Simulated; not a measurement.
# BiO8Cr2Cd, PBE: a self-consistent calculation at fixed positions

Program: an electronic-structure code (development build), plane waves with its own PAW datasets. The cell is a known structure type with other elements put in, at an estimated volume. It was generated, and needn't be a real material.

## Input

Lengths are in Å, energies in eV and positions fractional. Keys for the starting density, mixing and convergence are left out.

```yaml
crystal:
  lattice:
    - [0.0, 5.16424, 0.0]
    - [5.16424, 0.0, 0.0]
    - [2.58212, 2.58212, -6.021997]
  atoms:
    - { symbol: Bi, position: [0.5, 0.5, 0.0] }
    - { symbol: O, position: [0.2014, 0.3248, 0.8494] }
    - { symbol: O, position: [0.6752, 0.0508, 0.1506] }
    - { symbol: O, position: [0.9492, 0.8258, 0.8494] }
    - { symbol: O, position: [0.1742, 0.7986, 0.1506] }
    - { symbol: Cr, position: [0.0, 0.0, 0.0] }
    - { symbol: O, position: [0.7886, 0.4021, 0.6616] }
    - { symbol: O, position: [0.5979, 0.4502, 0.3384] }
    - { symbol: O, position: [0.5498, 0.9363, 0.6616] }
    - { symbol: O, position: [0.0637, 0.2114, 0.3384] }
    - { symbol: Cd, position: [0.25, 0.75, 0.5] }
    - { symbol: Cr, position: [0.75, 0.25, 0.5] }
kpoints:
  mp_grid: { grid: [4, 4, 3], shift: [0.0, 0.0, 0.0] }
magnetization:
  spin_polarized: false
scf:
  occupations: { method: tetrahedron }
  lower_state_search: "off"
hamiltonian:
  pseudopotentials: { kind: paw }
  xc: pbe
basis:
  ecutwfc: 420
```

## Result

- Free energy: -31944.7740 eV per cell, -2662.0645 eV per atom (its zero depends on the PAW datasets)
- Valence electrons: 111
- k-points at the start of the run: 26
- Spin: not polarised

Electrons near each atom are the smooth valence density's integral over a sphere (radii in Å: Bi 1.40, O 0.95, Cr 1.40, Cd 1.40). The spheres may overlap, only waves up to 11 Å⁻¹ are summed, and the values aren't ionic charges.

| Atom | Electrons |
|---|---|
| Bi 1 | 12.40 |
| O 2 | 5.64 |
| O 3 | 5.64 |
| O 4 | 5.64 |
| O 5 | 5.64 |
| Cr 6 | 15.94 |
| O 7 | 5.67 |
| O 8 | 5.67 |
| O 9 | 5.67 |
| O 10 | 5.67 |
| Cd 11 | 18.36 |
| Cr 12 | 16.51 |

Long-wave Fourier components of the smooth valence density, as its integral over the cell times exp(-iG·r), in electrons:

| h k l | d, Å | Re | Im |
|---|---|---|---|
| 0 0 1 | 6.022 | -4.22 | 0.00 |
| 0 1 0 | 4.746 | 3.98 | 0.70 |
| 0 1 1 | 4.746 | 3.98 | -0.70 |
| 1 0 0 | 4.746 | 3.98 | -0.70 |
| 1 0 1 | 4.746 | 3.98 | 0.70 |
| 1 1 1 | 3.652 | -7.23 | 0.00 |
| 1 -1 0 | 3.652 | -7.23 | 0.00 |
| 0 1 2 | 3.170 | 7.97 | -2.30 |
| 0 1 -1 | 3.170 | 7.97 | 2.30 |
| 1 0 2 | 3.170 | 7.97 | 2.30 |
| 1 0 -1 | 3.170 | 7.97 | -2.30 |
| 1 1 0 | 3.122 | 41.4 | 0.04 |
| 1 1 2 | 3.122 | 41.4 | -0.04 |
| 1 -1 1 | 3.122 | 41.4 | 0.04 |

This state isn't known to be the ground state.
